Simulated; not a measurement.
# B2Co3Hf, a composed functional: a self-consistent calculation at fixed positions

Program: an electronic-structure code (development build), plane waves with its own PAW datasets. The cell matches entry 1511014 of the Crystallography Open Database, at 1.035 times its volume per atom.

## Input

Lengths are in Å, energies in eV and positions fractional. Keys for the starting density, mixing and convergence are left out.

```yaml
crystal:
  lattice:
    - [2.448251, 4.240493, 0.0]
    - [-2.448251, 4.240493, 0.0]
    - [0.0, 0.0, 3.071443]
  atoms:
    - { symbol: B, position: [0.3333, 0.3334, 0.0] }
    - { symbol: B, position: [0.6666, 0.6667, 0.0] }
    - { symbol: Co, position: [0.5, 0.5, 0.5], spin: -3.0 }
    - { symbol: Co, position: [0.5, 0.0, 0.5], spin: 3.0 }
    - { symbol: Co, position: [0.0, 0.5, 0.5], spin: 3.0 }
    - { symbol: Hf, position: [0.0, 0.0, 0.0] }
kpoints:
  mp_grid: { grid: [4, 4, 6], shift: [0, 0, 0] }
magnetization:
  spin_polarized: true
scf:
  occupations: { method: cold, width: 0.0105 }
hamiltonian:
  pseudopotentials: { kind: paw }
  xc: { preset: r2scan0, exx: 0.251 }
basis:
  ecutwfc: 500
```

## Result

- Free energy: -31430.0187 eV per cell, -5238.3365 eV per atom (its zero depends on the PAW datasets)
- Energy extrapolated to zero smearing: -31430.0187 eV per cell
- Valence electrons: 83
- k-points at the start of the run: 28
- Spin: collinear
- Total spin moment of the cell: about 1.7 μB

Electrons near each atom are the smooth valence density's integral over a sphere (radii in Å: B 1.15, Co 1.39, Hf 1.40). The spheres may overlap, only waves up to 11 Å⁻¹ are summed, and the values aren't ionic charges. The spin moments are the program's own, from other spheres that don't overlap.

| Atom | Electrons | Spin moment, μB |
|---|---|---|
| B 1 | 3.08 | -0.01 |
| B 2 | 3.08 | -0.01 |
| Co 3 | 17.44 | -1.61 |
| Co 4 | 17.46 | 1.67 |
| Co 5 | 17.46 | 1.67 |
| Hf 6 | 23.80 | 0.01 |

Long-wave Fourier components of the smooth valence density, as its integral over the cell times exp(-iG·r), in electrons:

| h k l | d, Å | Re | Im |
|---|---|---|---|
| 0 1 0 | 4.240 | 4.33 | 0.00 |
| 1 0 0 | 4.240 | 4.32 | 0.00 |
| 1 1 0 | 4.240 | 4.27 | 0.00 |
| 0 0 1 | 3.071 | -17.9 | 0.00 |
| 0 1 1 | 2.487 | 25.3 | 0.00 |
| 0 1 -1 | 2.487 | 25.3 | 0.00 |
| 1 0 1 | 2.487 | 25.3 | 0.00 |
| 1 0 -1 | 2.487 | 25.3 | 0.00 |
| 1 1 1 | 2.487 | 25.3 | 0.00 |
| 1 1 -1 | 2.487 | 25.3 | 0.00 |
| 1 -1 0 | 2.448 | 5.44 | 0.00 |
| 1 2 0 | 2.448 | 5.38 | 0.00 |
| 2 1 0 | 2.448 | 5.38 | 0.00 |
| 0 2 0 | 2.120 | 42.4 | 0.00 |

This state isn't known to be the ground state.
